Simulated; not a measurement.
# TmF3Rb, PBE +U with spin-orbit coupling: a self-consistent calculation at fixed positions

Program: an electronic-structure code (development build), plane waves with its own PAW datasets. The cell is a known structure type with other elements put in, at an estimated volume. It was generated, and needn't be a real material.

## Input

Lengths are in Å, energies in eV and positions fractional. Keys for the starting density, mixing and convergence are left out.

```yaml
crystal:
  lattice:
    - [4.62274368, 0.0, 0.0]
    - [0.0, 4.62274368, 0.0]
    - [0.0, 0.0, 4.62274368]
  atoms:
    - { symbol: Tm, position: [0.0, 0.0, 0.0] }
    - { symbol: F, position: [0.5, 0.0, 0.0] }
    - { symbol: F, position: [0.0, 0.5, 0.0] }
    - { symbol: F, position: [0.0, 0.0, 0.5] }
    - { symbol: Rb, position: [0.5, 0.5, 0.5] }
kpoints:
  mp_grid: { grid: [4, 4, 4], shift: [0.0, 0.0, 0.0] }
magnetization:
  noncollinear: true
  spin_orbit: true
scf:
  occupations: { method: fermi_dirac, width: 0.0168 }
hamiltonian:
  pseudopotentials: { kind: paw_fr }
  xc: pbe
  hubbard:
    projectors: all-electron-ortho-atomic
    sites: [{ species: Tm, l: f, u_eff: 3.01 }]
basis:
  ecutwfc: 420
```

## Result

- Free energy: -18626.6753 eV per cell, -3725.3351 eV per atom (its zero depends on the PAW datasets)
- Energy extrapolated to zero smearing: -18626.6662 eV per cell
- Valence electrons: 53
- k-points at the start of the run: 36 (the crystal's symmetry wasn't imposed)
- Spin: spinor wavefunctions, with every site's spin moment under 0.01 μB

Electrons near each atom are the smooth valence density's integral over a sphere (radii in Å: Tm 1.40, F 0.96, Rb 1.40). The spheres may overlap, only waves up to 11 Å⁻¹ are summed, and the values aren't ionic charges.

| Atom | Electrons |
|---|---|
| Tm 1 | 20.93 |
| F 2 | 6.70 |
| F 3 | 6.70 |
| F 4 | 6.70 |
| Rb 5 | 7.38 |

Eigenvalues of the Hubbard occupation matrices (spin and orbital together):

- Tm 1 4f: 0.39 0.39 1.00 1.00 1.00 1.00 1.00 1.00 1.00 1.00 1.00 1.00 1.00 1.00

Long-wave Fourier components of the smooth valence density, as its integral over the cell times exp(-iG·r), in electrons:

| h k l | d, Å | Re | Im |
|---|---|---|---|
| 0 0 1 | 4.623 | 19.3 | 0.00 |
| 0 1 0 | 4.623 | 19.3 | 0.00 |
| 1 0 0 | 4.623 | 19.3 | 0.00 |
| 0 1 1 | 3.269 | 15.4 | 0.00 |
| 0 1 -1 | 3.269 | 15.4 | 0.00 |
| 1 0 1 | 3.269 | 15.4 | 0.00 |
| 1 0 -1 | 3.269 | 15.4 | 0.00 |
| 1 1 0 | 3.269 | 15.4 | 0.00 |
| 1 -1 0 | 3.269 | 15.4 | 0.00 |
| 1 1 1 | 2.669 | -4.16 | 0.00 |
| 1 1 -1 | 2.669 | -4.16 | 0.00 |
| 1 -1 1 | 2.669 | -4.16 | 0.00 |
| 1 -1 -1 | 2.669 | -4.16 | 0.00 |
| 0 0 2 | 2.311 | 29.9 | 0.00 |

A later search on this cell and these settings reached a lower state, so the state above isn't the ground state. An open f shell has many self-consistent states, and a run often ends in a higher one.
